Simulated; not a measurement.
# O6Tl2YRu, BLYP: a self-consistent calculation at fixed positions

Program: an electronic-structure code (development build), plane waves with its own PAW datasets. The cell is a known structure type with other elements put in, then strained and with its atoms displaced. It was generated, and needn't be a real material.

## Input

Lengths are in Å, energies in eV and positions fractional. Keys for the starting density, mixing and convergence are left out.

```yaml
crystal:
  lattice:
    - [0.089383, 4.060562, 4.157827]
    - [3.97936, 0.119326, 4.127885]
    - [4.066121, 4.11738, 0.032565]
  atoms:
    - { symbol: O, position: [0.703682, 0.283742, 0.275782] }
    - { symbol: O, position: [0.241446, 0.77338, 0.323279] }
    - { symbol: O, position: [0.258696, 0.733213, 0.754579] }
    - { symbol: O, position: [0.702875, 0.271191, 0.754354] }
    - { symbol: O, position: [0.27696, 0.281962, 0.707342] }
    - { symbol: O, position: [0.72499, 0.731312, 0.294948] }
    - { symbol: Tl, position: [0.231962, 0.307457, 0.239167] }
    - { symbol: Tl, position: [0.756695, 0.737816, 0.723622] }
    - { symbol: "Y", position: [0.941786, 0.003599, 0.997063] }
    - { symbol: Ru, position: [0.533637, 0.473506, 0.50051] }
kpoints:
  mp_grid: { grid: [4, 4, 4], shift: [0.0, 0.5, 0.0] }
magnetization:
  spin_polarized: false
scf:
  occupations: { method: fermi_dirac }
  lower_state_search: "off"
hamiltonian:
  pseudopotentials: { kind: paw }
  xc: blyp
basis:
  ecutwfc: 420
```

## Result

- Free energy: -36110.6662 eV per cell, -3611.0666 eV per atom (its zero depends on the PAW datasets)
- Energy extrapolated to zero smearing: -36110.6037 eV per cell
- Valence electrons: 89
- k-points at the start of the run: 32
- Spin: not polarised

Electrons near each atom are the smooth valence density's integral over a sphere (radii in Å: O 0.95, Tl 1.40, Y 1.40, Ru 1.40). The spheres may overlap, only waves up to 11 Å⁻¹ are summed, and the values aren't ionic charges.

| Atom | Electrons |
|---|---|
| O 1 | 5.87 |
| O 2 | 5.60 |
| O 3 | 5.70 |
| O 4 | 5.92 |
| O 5 | 5.65 |
| O 6 | 5.78 |
| Tl 7 | 11.20 |
| Tl 8 | 11.19 |
| Y 9 | 9.52 |
| Ru 10 | 17.20 |

Long-wave Fourier components of the smooth valence density, as its integral over the cell times exp(-iG·r), in electrons:

| h k l | d, Å | Re | Im |
|---|---|---|---|
| 1 1 1 | 4.763 | -6.19 | 4.24 |
| 0 0 1 | 4.713 | -11.5 | 0.79 |
| 1 0 0 | 4.620 | -8.29 | 4.73 |
| 0 1 0 | 4.576 | -11.9 | -1.28 |
| 1 1 0 | 4.126 | 11.4 | 5.24 |
| 1 0 1 | 4.026 | 11.0 | -1.72 |
| 0 1 1 | 3.975 | 10.8 | -0.48 |
| 2 1 1 | 2.904 | 18.1 | 3.26 |
| 1 1 2 | 2.893 | 19.8 | 6.87 |
| 1 2 1 | 2.863 | 16.3 | -0.07 |
| 1 0 -1 | 2.863 | 18.2 | 0.53 |
| 0 1 -1 | 2.860 | 18.6 | -2.21 |
| 1 -1 0 | 2.768 | 16.9 | -2.96 |
| 2 2 1 | 2.495 | -9.09 | 4.19 |

This state isn't known to be the ground state.
